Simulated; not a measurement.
# Hg2SiSe4, a composed functional: a self-consistent calculation at fixed positions

Program: an electronic-structure code (development build), plane waves with its own PAW datasets. The cell is a known structure type with other elements put in, then strained and with its atoms displaced. It was generated, and needn't be a real material.

## Input

Lengths are in Å, energies in eV and positions fractional. Keys for the starting density, mixing and convergence are left out.

```yaml
crystal:
  lattice:
    - [-0.015222, 5.836203, -0.007592]
    - [5.746993, -0.015222, -0.018931]
    - [2.884652, 2.918016, -5.724427]
  atoms:
    - { symbol: Hg, position: [0.771178, 0.225024, 0.51076] }
    - { symbol: Hg, position: [0.511072, 0.497583, 0.021363] }
    - { symbol: Si, position: [0.231737, 0.729429, 0.518468] }
    - { symbol: Se, position: [0.097523, 0.72027, 0.209917] }
    - { symbol: Se, position: [0.280675, 0.372944, 0.804121] }
    - { symbol: Se, position: [0.623858, 0.065945, 0.23691] }
    - { symbol: Se, position: [0.879708, 0.842185, 0.796126] }
kpoints:
  mp_grid: { grid: [2, 2, 2], shift: [0, 0, 0] }
magnetization:
  spin_polarized: false
scf:
  occupations: { method: fermi_dirac }
hamiltonian:
  pseudopotentials: { kind: paw }
  xc:
    exchange: pbe
    correlation: pbe
    exx: { coeff: 0.147, omega: 0.137 }
basis:
  ecutwfc: 420
```

## Result

The hybrid ran on the mesh above. Its free energy and density were then corrected to a 4×4×3 mesh, by adding the change that a PBE run showed between the two meshes.

- Free energy: -50147.5307 eV per cell, -7163.9330 eV per atom (its zero depends on the PAW datasets)
- Valence electrons: 108
- k-points at the start of the run: 8
- Spin: not polarised

Electrons near each atom are the smooth valence density's integral over a sphere (radii in Å: Hg 1.40, Si 1.40, Se 1.40). The spheres may overlap, only waves up to 11 Å⁻¹ are summed, and the values aren't ionic charges.

| Atom | Electrons |
|---|---|
| Hg 1 | 18.47 |
| Hg 2 | 18.70 |
| Si 3 | 3.15 |
| Se 4 | 14.81 |
| Se 5 | 14.98 |
| Se 6 | 14.95 |
| Se 7 | 15.11 |

Long-wave Fourier components of the smooth valence density, as its integral over the cell times exp(-iG·r), in electrons:

| h k l | d, Å | Re | Im |
|---|---|---|---|
| 0 0 1 | 5.711 | 10.7 | -1.71 |
| 1 0 1 | 5.203 | -10.0 | -7.62 |
| 1 0 0 | 5.191 | -5.35 | 13.0 |
| 0 1 1 | 5.147 | -12.8 | 7.15 |
| 0 1 0 | 5.120 | -6.44 | -4.71 |
| 1 -1 0 | 4.106 | 0.81 | 2.82 |
| 1 1 1 | 4.084 | -2.97 | -0.87 |
| 1 -1 -1 | 3.338 | 38.5 | -41.3 |
| 1 1 2 | 3.332 | 29.0 | -49.4 |
| 1 -1 1 | 3.329 | 23.4 | 30.7 |
| 1 1 0 | 3.312 | 20.0 | 41.9 |
| 1 0 2 | 3.193 | -13.4 | 16.0 |
| 1 0 -1 | 3.185 | -15.5 | -20.2 |
| 0 1 2 | 3.184 | -15.1 | -17.8 |

This state isn't known to be the ground state.
